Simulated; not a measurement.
# Au2Rb2I6, a composed functional: a self-consistent calculation at fixed positions

Program: an electronic-structure code (development build), plane waves with its own PAW datasets. The cell is strained, with displaced atoms. It was generated, and needn't be a real material. It carries a charge of +1 e.

## Input

Lengths are in Å, energies in eV and positions fractional. Keys for the starting density, mixing and convergence are left out.

```yaml
crystal:
  lattice:
    - [3.347783, 3.978701, 5.908517]
    - [3.367143, -3.968144, 5.890363]
    - [8.646023, -0.021295, 0.024101]
  atoms:
    - { symbol: Au, position: [0.000495, 0.935267, 0.027091] }
    - { symbol: Au, position: [0.492823, 0.517075, 0.550109] }
    - { symbol: Rb, position: [0.781178, 0.753304, 0.730677] }
    - { symbol: Rb, position: [0.238132, 0.332326, 0.187622] }
    - { symbol: I, position: [0.265958, 0.823801, 0.193766] }
    - { symbol: I, position: [0.227859, 0.661489, 0.852933] }
    - { symbol: I, position: [0.7609, 0.168408, 0.824064] }
    - { symbol: I, position: [0.812842, 0.323901, 0.158646] }
    - { symbol: I, position: [0.709828, 0.735401, 0.401759] }
    - { symbol: I, position: [0.274953, 0.287058, 0.673708] }
kpoints:
  mp_grid: { grid: [3, 3, 3], shift: [0.5, 0.5, 0.0] }
magnetization:
  spin_polarized: false
scf:
  occupations: { method: methfessel_paxton, width: 0.0658 }
  lower_state_search: "off"
hamiltonian:
  pseudopotentials: { kind: paw }
  xc: { exchange: r2scan, correlation: pbe }
total_charge: 1
basis:
  ecutwfc: 500
```

## Result

- Free energy: -78054.9566 eV per cell, -7805.4957 eV per atom (its zero depends on the PAW datasets)
- Energy extrapolated to zero smearing: -78054.9567 eV per cell
- Valence electrons: 157
- k-points at the start of the run: 14
- Spin: not polarised

Electrons near each atom are the smooth valence density's integral over a sphere (radii in Å: Au 1.40, Rb 1.40, I 1.40). The spheres may overlap, only waves up to 11 Å⁻¹ are summed, and the values aren't ionic charges.

| Atom | Electrons |
|---|---|
| Au 1 | 17.80 |
| Au 2 | 17.72 |
| Rb 3 | 7.46 |
| Rb 4 | 7.50 |
| I 5 | 15.03 |
| I 6 | 15.11 |
| I 7 | 15.08 |
| I 8 | 14.96 |
| I 9 | 15.12 |
| I 10 | 15.04 |

Long-wave Fourier components of the smooth valence density, as the integral over the cell of the density times exp(-iG·r), in electrons:

| h k l | d, Å | Re | Im |
|---|---|---|---|
| 0 0 1 | 7.502 | 12.8 | 6.40 |
| 1 0 0 | 6.602 | 3.24 | -2.14 |
| 0 1 0 | 6.574 | -10.2 | 9.39 |
| 1 1 1 | 6.442 | 2.56 | 8.34 |
| 1 1 0 | 5.890 | 37.3 | 7.33 |
| 0 1 1 | 5.828 | 40.7 | -11.4 |
| 1 0 1 | 5.804 | 44.1 | -15.3 |
| 1 0 -1 | 4.396 | 31.9 | 0.38 |
| 0 1 -1 | 4.370 | 15.2 | 2.39 |
| 1 1 2 | 4.268 | 1.17 | -4.52 |
| 1 -1 0 | 3.973 | 15.9 | 8.09 |
| 2 1 1 | 3.933 | 11.5 | 1.75 |
| 1 2 1 | 3.929 | 12.1 | 5.71 |
| 1 1 -1 | 3.804 | 59.3 | 8.87 |

This state isn't known to be the ground state.
